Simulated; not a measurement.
# CeCu5, PBE +U: a self-consistent calculation at fixed positions

Program: an electronic-structure code (development build), plane waves with its own PAW datasets. The cell matches entry 1524545 of the Crystallography Open Database, at 1.021 times its volume per atom.

## Input

Lengths are in Å, energies in eV and positions fractional. Keys for the starting density, mixing and convergence are left out.

```yaml
crystal:
  lattice:
    - [5.16721156, 0.0, 0.0]
    - [-2.58360578, 4.47494016, 0.0]
    - [0.0, 0.0, 4.15310475]
  atoms:
    - { symbol: Ce, position: [0.0, 0.0, 0.0] }
    - { symbol: Cu, position: [0.3333, 0.6667, 0.0] }
    - { symbol: Cu, position: [0.6666, 0.3333, 0.0] }
    - { symbol: Cu, position: [0.5, 0.0, 0.5] }
    - { symbol: Cu, position: [0.5, 0.5, 0.5] }
    - { symbol: Cu, position: [0.0, 0.5, 0.5] }
kpoints:
  mp_grid: { grid: [4, 4, 4], shift: [0.0, 0.0, 0.0] }
magnetization:
  spin_polarized: true
scf:
  occupations: { method: fermi_dirac, width: 0.0952 }
hamiltonian:
  pseudopotentials: { kind: paw }
  xc: pbe
  hubbard:
    projectors: all-electron-ortho-atomic
    sites:
      - { species: Ce, l: f, u_eff: 5.59 }
      - { species: Cu, l: d, u_eff: 6.9 }
basis:
  ecutwfc: 420
```

## Result

- Free energy: -39698.5134 eV per cell, -6616.4189 eV per atom (its zero depends on the PAW datasets)
- Energy extrapolated to zero smearing: -39698.4650 eV per cell
- Valence electrons: 107
- k-points at the start of the run: 21
- Spin: collinear
- Total spin moment of the cell: about 1.2 μB

Electrons near each atom are the smooth valence density's integral over a sphere (radii in Å: Ce 1.40, Cu 1.40). The spheres may overlap, only waves up to 11 Å⁻¹ are summed, and the values aren't ionic charges. The spin moments are the program's own, from other spheres that don't overlap.

| Atom | Electrons | Spin moment, μB |
|---|---|---|
| Ce 1 | 9.25 | 1.02 |
| Cu 2 | 18.68 | 0.00 |
| Cu 3 | 18.68 | 0.00 |
| Cu 4 | 18.69 | 0.01 |
| Cu 5 | 18.69 | 0.01 |
| Cu 6 | 18.69 | 0.01 |

Long-wave Fourier components of the smooth valence density, as its integral over the cell times exp(-iG·r), in electrons:

| h k l | d, Å | Re | Im |
|---|---|---|---|
| 0 1 0 | 4.475 | -26.0 | 0.00 |
| 1 0 0 | 4.475 | -26.0 | -0.01 |
| 1 -1 0 | 4.475 | -26.0 | -0.01 |
| 0 0 1 | 4.153 | -9.42 | 0.00 |
| 0 1 1 | 3.044 | 4.68 | 0.00 |
| 0 1 -1 | 3.044 | 4.68 | 0.00 |
| 1 0 1 | 3.044 | 4.66 | 0.00 |
| 1 0 -1 | 3.044 | 4.66 | 0.00 |
| 1 -1 1 | 3.044 | 4.66 | 0.00 |
| 1 -1 -1 | 3.044 | 4.66 | 0.00 |
| 1 1 0 | 2.584 | 16.9 | 0.01 |
| 1 -2 0 | 2.584 | 16.9 | 0.01 |
| 2 -1 0 | 2.584 | 16.9 | 0.02 |
| 0 2 0 | 2.237 | 27.1 | 0.00 |

This state isn't known to be the ground state. An open f shell has many self-consistent states, and a run often ends in a higher one.
